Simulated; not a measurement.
# O4V2, r2SCAN: a self-consistent calculation at fixed positions

Program: an electronic-structure code (development build), plane waves with its own PAW datasets. The cell is a known structure type with other elements put in, then strained and with its atoms displaced. It was generated, and needn't be a real material.

## Input

Lengths are in Å, energies in eV and positions fractional. Keys for the starting density, mixing and convergence are left out.

```yaml
crystal:
  lattice:
    - [4.519444, -0.068606, -0.0243]
    - [-0.068606, 4.437236, -0.074657]
    - [-0.016367, -0.050285, 2.991594]
  atoms:
    - { symbol: O, position: [0.278085, 0.250878, 0.027512] }
    - { symbol: O, position: [0.202782, 0.774205, 0.440662] }
    - { symbol: O, position: [0.663311, 0.70363, 0.976082] }
    - { symbol: O, position: [0.833163, 0.20587, 0.514821] }
    - { symbol: V, position: [0.98887, 0.968631, 0.995159] }
    - { symbol: V, position: [0.523675, 0.480786, 0.534577] }
kpoints:
  mp_grid: { grid: [4, 4, 6], shift: [0.0, 0.5, 0.0] }
magnetization:
  spin_polarized: false
scf:
  occupations: { method: cold, width: 0.0107 }
  lower_state_search: "off"
hamiltonian:
  pseudopotentials: { kind: paw }
  xc: r2scan
basis:
  ecutwfc: 500
```

## Result

- Free energy: -8112.0487 eV per cell, -1352.0081 eV per atom (its zero depends on the PAW datasets)
- Energy extrapolated to zero smearing: -8112.0487 eV per cell
- Valence electrons: 50
- k-points at the start of the run: 48
- Spin: not polarised

Electrons near each atom are the smooth valence density's integral over a sphere (radii in Å: O 0.95, V 1.40). The spheres may overlap, only waves up to 11 Å⁻¹ are summed, and the values aren't ionic charges.

| Atom | Electrons |
|---|---|
| O 1 | 5.73 |
| O 2 | 5.71 |
| O 3 | 5.86 |
| O 4 | 5.76 |
| V 5 | 13.50 |
| V 6 | 13.20 |

Long-wave Fourier components of the smooth valence density, as the integral over the cell of the density times exp(-iG·r), in electrons:

| h k l | d, Å | Re | Im |
|---|---|---|---|
| 1 0 0 | 4.518 | 0.62 | 0.98 |
| 0 1 0 | 4.434 | 0.59 | 0.64 |
| 1 -1 0 | 3.214 | 18.2 | -1.66 |
| 1 1 0 | 3.117 | 17.8 | -1.09 |
| 0 0 1 | 2.990 | 0.38 | 0.69 |
| 0 1 -1 | 2.519 | 10.4 | 3.86 |
| 1 0 -1 | 2.507 | 11.4 | 0.83 |
| 1 0 1 | 2.480 | 5.08 | -2.65 |
| 0 1 1 | 2.441 | 11.5 | 0.61 |
| 2 0 0 | 2.259 | 2.94 | -1.87 |
| 0 2 0 | 2.217 | -0.52 | 1.25 |
| 1 -1 1 | 2.207 | 11.6 | 2.41 |
| 1 1 -1 | 2.193 | -12.9 | -0.58 |
| 1 -1 -1 | 2.172 | 12.6 | -2.27 |

This state isn't known to be the ground state.
